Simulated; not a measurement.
# RbTeAg5Ta2, HSE06: a self-consistent calculation at fixed positions

Program: an electronic-structure code (development build), plane waves with its own PAW datasets. The cell is a known structure type with other elements put in, at an estimated volume. It was generated, and needn't be a real material.

## Input

Lengths are in Å, energies in eV and positions fractional. Keys for the starting density, mixing and convergence are left out.

```yaml
crystal:
  lattice:
    - [4.235693, 0.0, 0.0]
    - [0.0, 4.235693, 0.0]
    - [0.0, 0.0, 11.099653]
  atoms:
    - { symbol: Rb, position: [0.5, 0.5, 0.5] }
    - { symbol: Te, position: [0.5, 0.5, 0.0] }
    - { symbol: Ag, position: [0.0, 0.0, 0.0] }
    - { symbol: Ag, position: [0.0, 0.5, 0.1962] }
    - { symbol: Ag, position: [0.5, 0.0, 0.1962] }
    - { symbol: Ag, position: [0.0, 0.5, 0.8038] }
    - { symbol: Ag, position: [0.5, 0.0, 0.8038] }
    - { symbol: Ta, position: [0.0, 0.0, 0.32073] }
    - { symbol: Ta, position: [0.0, 0.0, 0.67927] }
kpoints:
  mp_grid: { grid: [3, 3, 1], shift: [0, 0, 0] }
magnetization:
  spin_polarized: false
scf:
  occupations: { method: fermi_dirac }
hamiltonian:
  pseudopotentials: { kind: paw }
  xc: hse06
basis:
  ecutwfc: 420
```

## Result

The hybrid ran on the mesh above. Its free energy and density were then corrected to a 4×4×2 mesh, by adding the change that a PBE run showed between the two meshes.

- Free energy: -68078.0031 eV per cell, -7564.2226 eV per atom (its zero depends on the PAW datasets)
- Valence electrons: 146
- k-points at the start of the run: 3
- Spin: not polarised

Electrons near each atom are the smooth valence density's integral over a sphere (radii in Å: Rb 1.40, Te 1.40, Ag 1.40, Ta 1.40). The spheres may overlap, only waves up to 11 Å⁻¹ are summed, and the values aren't ionic charges.

| Atom | Electrons |
|---|---|
| Rb 1 | 7.52 |
| Te 2 | 14.08 |
| Ag 3 | 18.08 |
| Ag 4 | 18.36 |
| Ag 5 | 18.36 |
| Ag 6 | 18.36 |
| Ag 7 | 18.36 |
| Ta 8 | 11.08 |
| Ta 9 | 11.08 |

Long-wave Fourier components of the smooth valence density, as its integral over the cell times exp(-iG·r), in electrons:

| h k l | d, Å | Re | Im |
|---|---|---|---|
| 0 0 1 | 11.100 | 39.1 | 0.00 |
| 0 0 2 | 5.550 | -28.3 | 0.00 |
| 0 1 0 | 4.236 | 15.3 | 0.00 |
| 1 0 0 | 4.236 | 15.3 | 0.00 |
| 0 1 1 | 3.957 | 1.69 | 0.00 |
| 0 1 -1 | 3.957 | 1.69 | 0.00 |
| 1 0 1 | 3.957 | 1.69 | 0.00 |
| 1 0 -1 | 3.957 | 1.69 | 0.00 |
| 0 0 3 | 3.700 | -13.1 | 0.00 |
| 0 1 2 | 3.367 | -10.5 | 0.00 |
| 0 1 -2 | 3.367 | -10.5 | 0.00 |
| 1 0 2 | 3.367 | -10.5 | 0.00 |
| 1 0 -2 | 3.367 | -10.5 | 0.00 |
| 1 1 0 | 2.995 | -11.4 | 0.00 |

This state isn't known to be the ground state.
